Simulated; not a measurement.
# Pt4Cd4Sr4, PBE: a self-consistent calculation at fixed positions

Program: an electronic-structure code (development build), plane waves with its own PAW datasets. The cell is disordered. It was generated, and needn't be a real material.

## Input

Lengths are in Å, energies in eV and positions fractional. Keys for the starting density, mixing and convergence are left out.

```yaml
crystal:
  lattice:
    - [6.899996, -0.249591, -1.242509]
    - [-0.873834, 6.531382, 0.275479]
    - [-0.580433, 0.351406, 7.201456]
  atoms:
    - { symbol: Pt, position: [0.617302, 0.572683, 0.00071] }
    - { symbol: Pt, position: [0.734528, 0.869484, 0.254233] }
    - { symbol: Pt, position: [0.414661, 0.978127, 0.966294] }
    - { symbol: Pt, position: [0.95824, 0.692844, 0.884346] }
    - { symbol: Cd, position: [0.865812, 0.521669, 0.542517] }
    - { symbol: Cd, position: [0.506315, 0.292655, 0.719335] }
    - { symbol: Cd, position: [0.268859, 0.676931, 0.193835] }
    - { symbol: Cd, position: [0.788568, 0.033308, 0.892239] }
    - { symbol: Sr, position: [0.94048, 0.31507, 0.217015] }
    - { symbol: Sr, position: [0.446623, 0.265402, 0.283763] }
    - { symbol: Sr, position: [0.118682, 0.965397, 0.57132] }
    - { symbol: Sr, position: [0.533761, 0.753734, 0.587772] }
kpoints:
  mp_grid: { grid: [3, 3, 3], shift: [0.0, 0.5, 0.5] }
magnetization:
  spin_polarized: false
scf:
  occupations: { method: fermi_dirac }
  lower_state_search: "off"
hamiltonian:
  pseudopotentials: { kind: paw }
  xc: pbe
basis:
  ecutwfc: 420
```

## Result

- Free energy: -97287.5744 eV per cell, -8107.2979 eV per atom (its zero depends on the PAW datasets)
- Energy extrapolated to zero smearing: -97287.4863 eV per cell
- Valence electrons: 192
- k-points at the start of the run: 14
- Spin: not polarised

Electrons near each atom are the smooth valence density's integral over a sphere (radii in Å: Pt 1.40, Cd 1.40, Sr 1.40). The spheres may overlap, only waves up to 11 Å⁻¹ are summed, and the values aren't ionic charges.

| Atom | Electrons |
|---|---|
| Pt 1 | 16.93 |
| Pt 2 | 16.92 |
| Pt 3 | 16.92 |
| Pt 4 | 16.92 |
| Cd 5 | 18.81 |
| Cd 6 | 18.88 |
| Cd 7 | 18.87 |
| Cd 8 | 18.85 |
| Sr 9 | 8.15 |
| Sr 10 | 8.11 |
| Sr 11 | 8.12 |
| Sr 12 | 8.16 |

Long-wave Fourier components of the smooth valence density, as its integral over the cell times exp(-iG·r), in electrons:

| h k l | d, Å | Re | Im |
|---|---|---|---|
| 0 0 1 | 6.978 | 28.9 | 6.80 |
| 1 0 0 | 6.700 | -17.9 | 33.4 |
| 0 1 0 | 6.485 | -2.25 | 28.0 |
| 1 0 -1 | 5.560 | 0.62 | 6.20 |
| 1 -1 0 | 5.063 | -6.99 | -18.4 |
| 0 1 1 | 4.896 | 33.2 | 19.4 |
| 1 -1 -1 | 4.638 | -39.8 | 7.80 |
| 0 1 -1 | 4.617 | 1.64 | 9.98 |
| 1 1 0 | 4.340 | -7.75 | 13.7 |
| 1 0 1 | 4.333 | -27.5 | 1.08 |
| 1 1 -1 | 3.899 | 15.9 | 13.9 |
| 1 -1 1 | 3.711 | 31.2 | 17.9 |
| 1 1 1 | 3.503 | -1.63 | 9.48 |
| 0 0 2 | 3.489 | -0.51 | 0.88 |

This state isn't known to be the ground state.
